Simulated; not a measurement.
# Cs2Ni2Cl6, PBE: a self-consistent calculation at fixed positions

Program: an electronic-structure code (development build), plane waves with its own PAW datasets. The cell is strained, with displaced atoms. It was generated, and needn't be a real material.

## Input

Lengths are in Å, energies in eV and positions fractional. Keys for the starting density, mixing and convergence are left out.

```yaml
crystal:
  lattice:
    - [7.055634, 0.065709, 0.1438]
    - [-3.470911, 6.168707, -0.031745]
    - [0.119195, 0.038433, 6.08486]
  atoms:
    - { symbol: Cs, position: [0.3375, 0.662617, 0.747225] }
    - { symbol: Cs, position: [0.683198, 0.342463, 0.274241] }
    - { symbol: Ni, position: [0.993896, 0.001167, 0.987879] }
    - { symbol: Ni, position: [0.018772, 0.986755, 0.486831] }
    - { symbol: Cl, position: [0.158433, 0.303821, 0.249174] }
    - { symbol: Cl, position: [0.844082, 0.136903, 0.744229] }
    - { symbol: Cl, position: [0.696655, 0.847246, 0.255515] }
    - { symbol: Cl, position: [0.84199, 0.672847, 0.76079] }
    - { symbol: Cl, position: [0.15806, 0.855838, 0.250489] }
    - { symbol: Cl, position: [0.298529, 0.148088, 0.746467] }
kpoints:
  mp_grid: { grid: [3, 3, 3], shift: [0.0, 0.0, 0.0] }
magnetization:
  spin_polarized: false
scf:
  occupations: { method: methfessel_paxton, width: 0.0499 }
  lower_state_search: "off"
hamiltonian:
  pseudopotentials: { kind: paw }
  xc: pbe
basis:
  ecutwfc: 420
```

## Result

- Free energy: -29508.4464 eV per cell, -2950.8446 eV per atom (its zero depends on the PAW datasets)
- Energy extrapolated to zero smearing: -29508.4448 eV per cell
- Valence electrons: 96
- k-points at the start of the run: 14
- Spin: not polarised

Electrons near each atom are the smooth valence density's integral over a sphere (radii in Å: Cs 1.40, Ni 1.38, Cl 1.28). The spheres may overlap, only waves up to 11 Å⁻¹ are summed, and the values aren't ionic charges.

| Atom | Electrons |
|---|---|
| Cs 1 | 6.69 |
| Cs 2 | 6.70 |
| Ni 3 | 17.41 |
| Ni 4 | 17.50 |
| Cl 5 | 6.21 |
| Cl 6 | 6.22 |
| Cl 7 | 6.21 |
| Cl 8 | 6.20 |
| Cl 9 | 6.28 |
| Cl 10 | 6.23 |

Long-wave Fourier components of the smooth valence density, as its integral over the cell times exp(-iG·r), in electrons:

| h k l | d, Å | Re | Im |
|---|---|---|---|
| 0 1 0 | 6.200 | 35.8 | 1.30 |
| 1 0 0 | 6.178 | 36.2 | -0.99 |
| 1 -1 0 | 6.082 | 36.2 | -2.60 |
| 0 0 1 | 6.081 | -1.25 | -0.04 |
| 1 0 1 | 4.425 | 2.16 | 1.35 |
| 0 1 1 | 4.368 | -1.69 | -0.84 |
| 1 -1 1 | 4.362 | -1.28 | 3.83 |
| 0 1 -1 | 4.315 | 1.77 | -0.10 |
| 1 0 -1 | 4.247 | -0.73 | 2.32 |
| 1 -1 -1 | 4.241 | 2.84 | 3.87 |
| 1 1 0 | 3.595 | 28.7 | -1.45 |
| 1 -2 0 | 3.538 | 28.4 | -2.01 |
| 2 -1 0 | 3.525 | 28.0 | -4.71 |
| 1 1 1 | 3.137 | -1.07 | 0.93 |

This state isn't known to be the ground state.
